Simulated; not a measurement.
# As5Cd4Rb3, PBE: a self-consistent calculation at fixed positions

Program: an electronic-structure code (development build), plane waves with its own PAW datasets. The system is an isolated atom, molecule or cluster in a periodic box.

## Input

Lengths are in Å, energies in eV and positions fractional. Keys for the starting density, mixing and convergence are left out.

```yaml
crystal:
  lattice:
    - [16.730039, 0.0, 0.0]
    - [0.0, 19.904662, 0.0]
    - [0.0, 0.0, 16.648726]
  atoms:
    - { symbol: As, position: [0.564068693, 0.502978483, 0.50944342] }
    - { symbol: Cd, position: [0.428140675, 0.514810055, 0.593802426] }
    - { symbol: Cd, position: [0.609637454, 0.529390792, 0.655073581] }
    - { symbol: Cd, position: [0.647595688, 0.402658327, 0.55271651] }
    - { symbol: Cd, position: [0.640657354, 0.611751754, 0.491550014] }
    - { symbol: Rb, position: [0.451635506, 0.374055908, 0.440819802] }
    - { symbol: As, position: [0.352292405, 0.410498294, 0.619096189] }
    - { symbol: Rb, position: [0.446421317, 0.58716957, 0.3796993] }
    - { symbol: Rb, position: [0.65675003, 0.469354821, 0.344926419] }
    - { symbol: As, position: [0.55656279, 0.711495454, 0.455003689] }
    - { symbol: As, position: [0.567691795, 0.288504546, 0.577182795] }
    - { symbol: As, position: [0.34324997, 0.619766446, 0.553658611] }
kpoints:
  mp_grid: { grid: [1, 1, 1], shift: [0.0, 0.0, 0.0] }
magnetization:
  spin_polarized: false
scf:
  occupations: { method: cold, width: 0.0681 }
  lower_state_search: "off"
hamiltonian:
  pseudopotentials: { kind: paw }
  xc: pbe
basis:
  ecutwfc: 420
```

## Result

- Free energy: -67090.9266 eV per cell, -5590.9106 eV per atom (its zero depends on the PAW datasets)
- Energy extrapolated to zero smearing: -67090.9326 eV per cell
- Valence electrons: 182
- k-points at the start of the run: 1
- Spin: not polarised

Electrons near each atom are the smooth valence density's integral over a sphere (radii in Å: As 1.40, Cd 1.40, Rb 1.40). The spheres may overlap, only waves up to 11 Å⁻¹ are summed, and the values aren't ionic charges.

| Atom | Electrons |
|---|---|
| As 1 | 14.21 |
| Cd 2 | 18.85 |
| Cd 3 | 18.68 |
| Cd 4 | 18.73 |
| Cd 5 | 18.79 |
| Rb 6 | 7.46 |
| As 7 | 13.71 |
| Rb 8 | 7.46 |
| Rb 9 | 7.45 |
| As 10 | 13.72 |
| As 11 | 13.65 |
| As 12 | 13.65 |

Long-wave Fourier components of the smooth valence density, as its integral over the cell times exp(-iG·r), in electrons:

| h k l | d, Å | Re | Im |
|---|---|---|---|
| 0 1 0 | 19.905 | -138 | 6.23 |
| 1 0 0 | 16.730 | -137 | 29.4 |
| 0 0 1 | 16.649 | -152 | 35.8 |
| 1 1 0 | 12.807 | 103 | -24.8 |
| 1 -1 0 | 12.807 | 99.8 | -15.3 |
| 0 1 1 | 12.771 | 125 | -38.5 |
| 0 1 -1 | 12.771 | 99.8 | 23.7 |
| 1 0 1 | 11.801 | 118 | -50.2 |
| 1 0 -1 | 11.801 | 111 | 0.33 |
| 1 1 1 | 10.151 | -99.0 | 46.8 |
| 1 1 -1 | 10.151 | -71.1 | -4.60 |
| 1 -1 1 | 10.151 | -74.0 | 30.1 |
| 1 -1 -1 | 10.151 | -88.4 | -8.48 |
| 0 2 0 | 9.952 | 53.1 | -9.41 |

This state isn't known to be the ground state.
